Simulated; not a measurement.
# Ru3SmB2, PBE: a self-consistent calculation at fixed positions

Program: an electronic-structure code (development build), plane waves with its own PAW datasets. The cell is a known structure type with other elements put in, then strained and with its atoms displaced. It was generated, and needn't be a real material.

## Input

Lengths are in Å, energies in eV and positions fractional. Keys for the starting density, mixing and convergence are left out.

```yaml
crystal:
  lattice:
    - [5.377789, 0.01465, 0.004855]
    - [-2.676207, 4.648679, 0.011824]
    - [0.002846, 0.009645, 3.153222]
  atoms:
    - { symbol: Ru, position: [0.4683, 0.982748, 0.508336] }
    - { symbol: Ru, position: [0.490897, 0.509068, 0.476592] }
    - { symbol: Ru, position: [0.029096, 0.525859, 0.550295] }
    - { symbol: Sm, position: [0.00011, 0.988769, 0.98735] }
    - { symbol: B, position: [0.354074, 0.673908, 0.999625] }
    - { symbol: B, position: [0.649192, 0.331871, 0.986857] }
kpoints:
  mp_grid: { grid: [4, 4, 6], shift: [0.0, 0.0, 0.5] }
magnetization:
  spin_polarized: false
scf:
  occupations: { method: fermi_dirac }
  lower_state_search: "off"
hamiltonian:
  pseudopotentials: { kind: paw }
  xc: pbe
basis:
  ecutwfc: 420
```

## Result

- Free energy: -26189.7262 eV per cell, -4364.9544 eV per atom (its zero depends on the PAW datasets)
- Energy extrapolated to zero smearing: -26189.3882 eV per cell
- Valence electrons: 70
- k-points at the start of the run: 48
- Spin: not polarised

Electrons near each atom are the smooth valence density's integral over a sphere (radii in Å: Ru 1.40, Sm 1.40, B 1.15). The spheres may overlap, only waves up to 11 Å⁻¹ are summed, and the values aren't ionic charges.

| Atom | Electrons |
|---|---|
| Ru 1 | 15.64 |
| Ru 2 | 15.66 |
| Ru 3 | 15.56 |
| Sm 4 | 13.86 |
| B 5 | 3.39 |
| B 6 | 2.93 |

Long-wave Fourier components of the smooth valence density, as its integral over the cell times exp(-iG·r), in electrons:

| h k l | d, Å | Re | Im |
|---|---|---|---|
| 1 0 0 | 4.668 | -3.36 | -5.62 |
| 0 1 0 | 4.656 | -2.79 | 5.11 |
| 1 -1 0 | 4.646 | -2.68 | -0.30 |
| 0 0 1 | 3.153 | -17.6 | 3.07 |
| 1 1 0 | 2.695 | 2.04 | 0.80 |
| 2 -1 0 | 2.689 | 1.03 | 2.16 |
| 1 -2 0 | 2.682 | 1.11 | -1.14 |
| 1 0 1 | 2.619 | 15.2 | 7.54 |
| 0 1 1 | 2.618 | 13.8 | -2.49 |
| 1 -1 -1 | 2.611 | 14.3 | 2.90 |
| 1 0 -1 | 2.607 | 14.3 | -0.35 |
| 1 -1 1 | 2.607 | 14.8 | -4.62 |
| 0 1 -1 | 2.603 | 14.5 | -1.75 |
| 2 0 0 | 2.334 | 26.5 | 1.03 |

This state isn't known to be the ground state.
